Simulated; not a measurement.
# Sr2Mg2F8, a composed functional: a self-consistent calculation at fixed positions

Program: an electronic-structure code (development build), plane waves with its own PAW datasets. The cell is disordered. It was generated, and needn't be a real material.

## Input

Lengths are in Å, energies in eV and positions fractional. Keys for the starting density, mixing and convergence are left out.

```yaml
crystal:
  lattice:
    - [6.020669, 0.256379, 0.46781]
    - [0.537192, 5.597507, 0.076579]
    - [1.635716, -0.327936, 5.528886]
  atoms:
    - { symbol: Sr, position: [0.3501, 0.195103, 0.713967] }
    - { symbol: Sr, position: [0.704202, 0.320018, 0.086802] }
    - { symbol: Mg, position: [0.418578, 0.865772, 0.16358] }
    - { symbol: Mg, position: [0.874817, 0.411518, 0.526843] }
    - { symbol: F, position: [0.003216, 0.91712, 0.856197] }
    - { symbol: F, position: [0.827326, 0.029782, 0.670096] }
    - { symbol: F, position: [0.132248, 0.679856, 0.983185] }
    - { symbol: F, position: [0.253582, 0.255426, 0.292784] }
    - { symbol: F, position: [0.680167, 0.798919, 0.621477] }
    - { symbol: F, position: [0.198059, 0.56304, 0.267506] }
    - { symbol: F, position: [0.790848, 0.73403, 0.861204] }
    - { symbol: F, position: [0.055552, 0.73684, 0.576938] }
kpoints:
  mp_grid: { grid: [3, 3, 4], shift: [0.5, 0.5, 0.0] }
magnetization:
  spin_polarized: false
scf:
  occupations: { method: fermi_dirac }
  lower_state_search: "off"
hamiltonian:
  pseudopotentials: { kind: paw }
  xc: { exchange: { rpbe: 0.61, slater: 0.39 }, correlation: pbe }
basis:
  ecutwfc: 420
```

## Result

- Free energy: -17198.4834 eV per cell, -1433.2069 eV per atom (its zero depends on the PAW datasets)
- Energy extrapolated to zero smearing: -17198.3980 eV per cell
- Valence electrons: 96
- k-points at the start of the run: 19
- Spin: not polarised

Electrons near each atom are the smooth valence density's integral over a sphere (radii in Å: Sr 1.40, Mg 1.40, F 0.96). The spheres may overlap, only waves up to 11 Å⁻¹ are summed, and the values aren't ionic charges.

| Atom | Electrons |
|---|---|
| Sr 1 | 7.97 |
| Sr 2 | 8.05 |
| Mg 3 | 8.72 |
| Mg 4 | 8.90 |
| F 5 | 6.67 |
| F 6 | 6.67 |
| F 7 | 6.58 |
| F 8 | 6.70 |
| F 9 | 6.68 |
| F 10 | 6.70 |
| F 11 | 6.72 |
| F 12 | 6.66 |

Long-wave Fourier components of the smooth valence density, as its integral over the cell times exp(-iG·r), in electrons:

| h k l | d, Å | Re | Im |
|---|---|---|---|
| 1 0 0 | 5.586 | 13.1 | 1.26 |
| 0 1 0 | 5.556 | 1.53 | 11.5 |
| 0 0 1 | 5.388 | -0.90 | 8.77 |
| 1 0 1 | 4.845 | -25.8 | 8.01 |
| 1 1 0 | 4.283 | -7.90 | 11.5 |
| 0 1 -1 | 4.012 | 12.3 | -5.89 |
| 1 1 1 | 3.786 | 0.82 | 0.69 |
| 0 1 1 | 3.738 | -4.76 | 20.1 |
| 1 -1 0 | 3.666 | -5.11 | -5.70 |
| 1 -1 1 | 3.531 | 5.75 | 13.5 |
| 1 0 -1 | 3.326 | 13.9 | -16.3 |
| 1 1 -1 | 3.041 | 19.0 | 3.63 |
| 2 0 1 | 2.951 | -4.13 | -2.01 |
| 1 0 2 | 2.862 | 18.8 | 22.6 |

This state isn't known to be the ground state.
